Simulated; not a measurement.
# Be4Au, BLYP: a self-consistent calculation at fixed positions

Program: an electronic-structure code (development build), plane waves with its own PAW datasets. The cell is a crystal's, with a point defect. It was generated, and needn't be a real material.

## Input

Lengths are in Å, energies in eV and positions fractional. Keys for the starting density, mixing and convergence are left out.

```yaml
crystal:
  lattice:
    - [0.000926, 3.043844, 3.041184]
    - [3.041493, 0.00022, 3.04189]
    - [3.043851, 3.046908, -0.002138]
  atoms:
    - { symbol: Be, position: [0.643962, 0.622238, 0.60904] }
    - { symbol: Be, position: [0.138572, 0.619976, 0.663639] }
    - { symbol: Be, position: [0.593726, 0.138823, 0.643445] }
    - { symbol: Au, position: [0.978973, 0.007226, 0.997419] }
    - { symbol: Be, position: [0.227216, 0.236182, 0.274563] }
kpoints:
  mp_grid: { grid: [5, 5, 5], shift: [0.5, 0.0, 0.5] }
magnetization:
  spin_polarized: false
scf:
  occupations: { method: fermi_dirac }
  lower_state_search: "off"
hamiltonian:
  pseudopotentials: { kind: paw }
  xc: blyp
basis:
  ecutwfc: 420
```

## Result

- Free energy: -13547.1572 eV per cell, -2709.4314 eV per atom (its zero depends on the PAW datasets)
- Energy extrapolated to zero smearing: -13547.1318 eV per cell
- Valence electrons: 27
- k-points at the start of the run: 63
- Spin: not polarised

Electrons near each atom are the smooth valence density's integral over a sphere (radii in Å: Be 1.31, Au 1.40). The spheres may overlap, only waves up to 11 Å⁻¹ are summed, and the values aren't ionic charges.

| Atom | Electrons |
|---|---|
| Be 1 | 2.21 |
| Be 2 | 2.23 |
| Be 3 | 2.20 |
| Au 4 | 18.08 |
| Be 5 | 1.78 |

Long-wave Fourier components of the smooth valence density, as its integral over the cell times exp(-iG·r), in electrons:

| h k l | d, Å | Re | Im |
|---|---|---|---|
| 0 0 1 | 3.517 | 11.4 | 1.41 |
| 1 1 1 | 3.514 | 12.2 | 1.75 |
| 0 1 0 | 3.513 | 12.5 | -0.84 |
| 1 0 0 | 3.512 | 12.4 | 1.47 |
| 1 0 1 | 3.045 | 11.5 | 1.10 |
| 1 1 0 | 3.043 | 11.2 | 1.52 |
| 0 1 1 | 3.042 | 11.4 | -0.94 |
| 1 1 2 | 2.153 | 7.99 | 0.77 |
| 0 1 -1 | 2.153 | 8.05 | -0.41 |
| 1 0 -1 | 2.152 | 8.01 | 0.94 |
| 2 1 1 | 2.151 | 7.72 | 1.98 |
| 1 -1 0 | 2.151 | 7.82 | 1.36 |
| 1 2 1 | 2.151 | 7.91 | 0.46 |
| 1 0 2 | 1.837 | 5.91 | 1.08 |

This state isn't known to be the ground state.
